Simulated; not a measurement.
# Si2Se2Sm2, PBE: a self-consistent calculation at fixed positions

Program: an electronic-structure code (development build), plane waves with its own PAW datasets. The cell is a known structure type with other elements put in, then strained and with its atoms displaced. It was generated, and needn't be a real material.

## Input

Lengths are in Å, energies in eV and positions fractional. Keys for the starting density, mixing and convergence are left out.

```yaml
crystal:
  lattice:
    - [3.853745, 0.002576, -0.004043]
    - [0.002576, 3.855726, -0.001976]
    - [-0.009326, -0.004559, 8.855799]
  atoms:
    - { symbol: Si, position: [0.054693, 0.01104, 0.008627] }
    - { symbol: Si, position: [0.554309, 0.455406, 0.981285] }
    - { symbol: Se, position: [0.435278, 0.979974, 0.642146] }
    - { symbol: Se, position: [0.019159, 0.466165, 0.399652] }
    - { symbol: Sm, position: [0.525744, 0.025691, 0.26386] }
    - { symbol: Sm, position: [0.075695, 0.492035, 0.718913] }
kpoints:
  mp_grid: { grid: [5, 5, 2], shift: [0.5, 0.5, 0.5] }
magnetization:
  spin_polarized: false
scf:
  occupations: { method: fermi_dirac }
  lower_state_search: "off"
hamiltonian:
  pseudopotentials: { kind: paw }
  xc: pbe
basis:
  ecutwfc: 420
```

## Result

- Free energy: -28694.9126 eV per cell, -4782.4854 eV per atom (its zero depends on the PAW datasets)
- Energy extrapolated to zero smearing: -28694.1957 eV per cell
- Valence electrons: 72
- k-points at the start of the run: 25
- Spin: not polarised

Electrons near each atom are the smooth valence density's integral over a sphere (radii in Å: Si 1.40, Se 1.40, Sm 1.40). The spheres may overlap, only waves up to 11 Å⁻¹ are summed, and the values aren't ionic charges.

| Atom | Electrons |
|---|---|
| Si 1 | 3.16 |
| Si 2 | 3.18 |
| Se 3 | 15.33 |
| Se 4 | 15.14 |
| Sm 5 | 13.73 |
| Sm 6 | 14.01 |

Long-wave Fourier components of the smooth valence density, as its integral over the cell times exp(-iG·r), in electrons:

| h k l | d, Å | Re | Im |
|---|---|---|---|
| 0 0 1 | 8.856 | -19.0 | 2.89 |
| 0 0 2 | 4.428 | -16.7 | -2.49 |
| 0 1 0 | 3.856 | 0.06 | -4.02 |
| 1 0 0 | 3.854 | -0.05 | -9.70 |
| 0 1 -1 | 3.537 | 6.98 | 4.44 |
| 1 0 -1 | 3.536 | -12.5 | 2.32 |
| 0 1 1 | 3.534 | -0.56 | -2.91 |
| 1 0 1 | 3.531 | 5.29 | 7.46 |
| 0 0 3 | 2.952 | 21.7 | -4.20 |
| 1 0 -2 | 2.910 | 11.4 | -12.4 |
| 0 1 -2 | 2.909 | -9.44 | 16.5 |
| 0 1 2 | 2.906 | -2.22 | -15.7 |
| 1 0 2 | 2.904 | 1.81 | 17.9 |
| 1 1 0 | 2.728 | -32.0 | -0.80 |

This state isn't known to be the ground state.
